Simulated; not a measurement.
# OC2H6, r2SCAN: a self-consistent calculation at fixed positions

Program: an electronic-structure code (development build), plane waves with its own PAW datasets. The system is an isolated atom, molecule or cluster in a periodic box.

## Input

Lengths are in Å, energies in eV and positions fractional. Keys for the starting density, mixing and convergence are left out.

```yaml
crystal:
  lattice:
    - [12.349409, 0.0, 0.0]
    - [0.0, 12.601932, 0.0]
    - [0.0, 0.0, 12.207419]
  atoms:
    - { symbol: O, position: [0.42910347, 0.579999768, 0.539009431] }
    - { symbol: C, position: [0.539205802, 0.552217901, 0.525663586] }
    - { symbol: C, position: [0.53390466, 0.452579382, 0.454536144] }
    - { symbol: H, position: [0.390846028, 0.525114774, 0.578530746] }
    - { symbol: H, position: [0.559365782, 0.534036551, 0.604607874] }
    - { symbol: H, position: [0.578653502, 0.616985905, 0.480148932] }
    - { symbol: H, position: [0.465760358, 0.455825247, 0.395392126] }
    - { symbol: H, position: [0.524216089, 0.383014095, 0.502994348] }
    - { symbol: H, position: [0.609153972, 0.44359038, 0.411855209] }
kpoints:
  mp_grid: { grid: [1, 1, 1], shift: [0.0, 0.0, 0.0] }
magnetization:
  spin_polarized: false
scf:
  occupations: { method: fermi_dirac, width: 0.0836 }
  lower_state_search: "off"
hamiltonian:
  pseudopotentials: { kind: paw }
  xc: r2scan
basis:
  ecutwfc: 500
```

## Result

- Free energy: -1167.5262 eV per cell, -129.7251 eV per atom (its zero depends on the PAW datasets)
- Energy extrapolated to zero smearing: -1167.5262 eV per cell
- Valence electrons: 20
- k-points at the start of the run: 1
- Spin: not polarised

Electrons near each atom are the smooth valence density's integral over a sphere (radii in Å: O 0.95, C 1.06, H 0.66). The spheres may overlap, only waves up to 11 Å⁻¹ are summed, and the values aren't ionic charges.

| Atom | Electrons |
|---|---|
| O 1 | 6.01 |
| C 2 | 4.87 |
| C 3 | 4.69 |
| H 4 | 1.06 |
| H 5 | 0.99 |
| H 6 | 0.87 |
| H 7 | 0.85 |
| H 8 | 0.92 |
| H 9 | 0.91 |

Long-wave Fourier components of the smooth valence density, as its integral over the cell times exp(-iG·r), in electrons:

| h k l | d, Å | Re | Im |
|---|---|---|---|
| 0 1 0 | 12.602 | -17.7 | 2.82 |
| 1 0 0 | 12.349 | -18.1 | -0.08 |
| 0 0 1 | 12.207 | -18.4 | 0.76 |
| 1 1 0 | 8.820 | 17.2 | -2.41 |
| 1 -1 0 | 8.820 | 14.8 | 2.44 |
| 0 1 1 | 8.768 | 14.6 | -3.36 |
| 0 1 -1 | 8.768 | 17.9 | -2.11 |
| 1 0 1 | 8.682 | 17.6 | -0.49 |
| 1 0 -1 | 8.682 | 15.7 | 0.76 |
| 1 1 1 | 7.149 | -15.2 | 2.94 |
| 1 1 -1 | 7.149 | -16.5 | 1.62 |
| 1 -1 1 | 7.149 | -15.9 | -2.05 |
| 1 -1 -1 | 7.149 | -11.3 | -2.78 |
| 0 2 0 | 6.301 | 11.9 | -4.60 |

This state isn't known to be the ground state.
